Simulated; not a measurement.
# Se4Au4, PBE0: a self-consistent calculation at fixed positions

Program: an electronic-structure code (development build), plane waves with its own PAW datasets. The cell is strained, with displaced atoms. It was generated, and needn't be a real material.

## Input

Lengths are in Å, energies in eV and positions fractional. Keys for the starting density, mixing and convergence are left out.

```yaml
crystal:
  lattice:
    - [-0.006103, 3.736087, 0.021127]
    - [6.20889, -1.878135, -0.051115]
    - [2.006069, -0.05019, -8.420225]
  atoms:
    - { symbol: Se, position: [0.325083, 0.691382, 0.313065] }
    - { symbol: Se, position: [0.7077, 0.317201, 0.710006] }
    - { symbol: Se, position: [0.447385, 0.828682, 0.729513] }
    - { symbol: Se, position: [0.615294, 0.244058, 0.263655] }
    - { symbol: Au, position: [0.326926, 0.707685, 0.010068] }
    - { symbol: Au, position: [0.63036, 0.293515, 0.99447] }
    - { symbol: Au, position: [0.080643, 0.069938, 0.71745] }
    - { symbol: Au, position: [0.952598, 0.930463, 0.306624] }
kpoints:
  mp_grid: { grid: [4, 2, 1], shift: [0, 0, 0] }
magnetization:
  spin_polarized: false
scf:
  occupations: { method: fermi_dirac }
hamiltonian:
  pseudopotentials: { kind: paw }
  xc: pbe0
basis:
  ecutwfc: 420
```

## Result

The hybrid ran on the mesh above. Its free energy and density were then corrected to a 5×3×2 mesh, by adding the change that a PBE run showed between the two meshes.

- Free energy: -74479.2021 eV per cell, -9309.9003 eV per atom (its zero depends on the PAW datasets)
- Valence electrons: 140
- k-points at the start of the run: 6
- Spin: not polarised

Electrons near each atom are the smooth valence density's integral over a sphere (radii in Å: Se 1.40, Au 1.40). The spheres may overlap, only waves up to 11 Å⁻¹ are summed, and the values aren't ionic charges.

| Atom | Electrons |
|---|---|
| Se 1 | 15.18 |
| Se 2 | 15.26 |
| Se 3 | 15.35 |
| Se 4 | 15.11 |
| Au 5 | 17.85 |
| Au 6 | 17.99 |
| Au 7 | 18.19 |
| Au 8 | 17.98 |

Long-wave Fourier components of the smooth valence density, as the integral over the cell of the density times exp(-iG·r), in electrons:

| h k l | d, Å | Re | Im |
|---|---|---|---|
| 0 0 1 | 8.406 | 12.9 | 0.86 |
| 0 1 0 | 6.027 | 17.5 | -1.41 |
| 0 1 1 | 5.566 | -1.27 | 2.63 |
| 0 1 -1 | 4.425 | -25.0 | -8.45 |
| 0 0 2 | 4.203 | -40.5 | 4.76 |
| 0 1 2 | 3.912 | -39.8 | 5.70 |
| 1 -1 0 | 3.569 | -24.6 | -4.26 |
| 1 0 0 | 3.568 | -19.9 | 0.30 |
| 1 -1 -1 | 3.386 | -15.2 | -2.17 |
| 1 0 1 | 3.357 | -16.8 | -1.74 |
| 1 0 -1 | 3.216 | -15.2 | -0.17 |
| 1 -1 1 | 3.193 | -16.3 | -4.16 |
| 0 1 -2 | 3.117 | -12.6 | 2.88 |
| 0 2 1 | 3.079 | -25.8 | 4.52 |

This state isn't known to be the ground state.
